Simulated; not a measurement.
# Mg2Sb2Eu, PBE +U with spin-orbit coupling: a self-consistent calculation at fixed positions

Program: an electronic-structure code (development build), plane waves with its own PAW datasets. The cell is strained, with displaced atoms. It was generated, and needn't be a real material.

## Input

Lengths are in Å, energies in eV and positions fractional. Keys for the starting density, mixing and convergence are left out.

```yaml
crystal:
  lattice:
    - [5.015556, 0.024483, 0.057708]
    - [-2.486575, 4.10313, -0.033871]
    - [0.094939, -0.009531, 7.915473]
  atoms:
    - { symbol: Mg, position: [0.334668, 0.692211, 0.625621] }
    - { symbol: Mg, position: [0.651023, 0.308018, 0.360872] }
    - { symbol: Sb, position: [0.667339, 0.344541, 0.736213] }
    - { symbol: Sb, position: [0.357908, 0.68404, 0.253548] }
    - { symbol: Eu, position: [0.017813, 0.005481, 0.017625], spin: 7, spin_axis: [0.99992, 0.00488, 0.0115] }
kpoints:
  mp_grid: { grid: [4, 5, 3], shift: [0.0, 0.0, 0.5] }
magnetization:
  noncollinear: true
  spin_orbit: true
scf:
  occupations: { method: fermi_dirac }
hamiltonian:
  pseudopotentials: { kind: paw_fr }
  xc: pbe
  hubbard:
    projectors: all-electron-ortho-atomic
    sites: [{ species: Eu, l: f, u_eff: 6.42 }]
basis:
  ecutwfc: 420
```

## Result

- Free energy: -25600.4663 eV per cell, -5120.0933 eV per atom (its zero depends on the PAW datasets)
- Energy extrapolated to zero smearing: -25600.4646 eV per cell
- Valence electrons: 67
- k-points at the start of the run: 60
- Spin: spinor wavefunctions
- Total spin moment of the cell: about (7.0, 0.0, 0.1) μB

Electrons near each atom are the smooth valence density's integral over a sphere (radii in Å: Mg 1.40, Sb 1.40, Eu 1.40). The spheres may overlap, only waves up to 11 Å⁻¹ are summed, and the values aren't ionic charges. The spin moments are the program's own, under a smooth weight round each atom that overlaps its neighbours', so an atom can show some of a neighbour's spin and they needn't add up to the total.

| Atom | Electrons | Spin moment (x, y, z), μB |
|---|---|---|
| Mg 1 | 8.81 | -0.01, 0.00, 0.00 |
| Mg 2 | 8.84 | -0.01, 0.00, 0.00 |
| Sb 3 | 13.18 | -0.02, 0.00, 0.00 |
| Sb 4 | 13.24 | -0.02, 0.00, 0.00 |
| Eu 5 | 14.77 | 6.51, 0.03, 0.07 |

Eigenvalues of the Hubbard occupation matrices (spin and orbital together):

- Eu 5 4f: 0.00 0.00 0.00 0.00 0.00 0.00 0.00 1.00 1.00 1.00 1.00 1.00 1.00 1.00

Long-wave Fourier components of the smooth valence density, as its integral over the cell times exp(-iG·r), in electrons:

| h k l | d, Å | Re | Im |
|---|---|---|---|
| 0 0 1 | 7.914 | 1.20 | -2.23 |
| 1 0 0 | 4.301 | -9.32 | -0.76 |
| 1 -1 0 | 4.263 | -7.41 | -1.49 |
| 0 1 0 | 4.115 | -4.22 | 0.57 |
| 0 0 2 | 3.957 | -11.4 | -4.16 |
| 1 0 1 | 3.809 | 9.66 | -0.44 |
| 1 -1 1 | 3.787 | 27.7 | -1.60 |
| 1 0 -1 | 3.750 | 25.5 | -2.05 |
| 1 -1 -1 | 3.720 | 8.54 | 0.82 |
| 0 1 -1 | 3.655 | 8.02 | 2.39 |
| 0 1 1 | 3.647 | 22.9 | -2.99 |
| 1 0 2 | 2.940 | 9.61 | -4.75 |
| 1 -1 2 | 2.932 | 27.2 | -0.84 |
| 1 0 -2 | 2.885 | 29.7 | -0.55 |

This state isn't known to be the ground state.
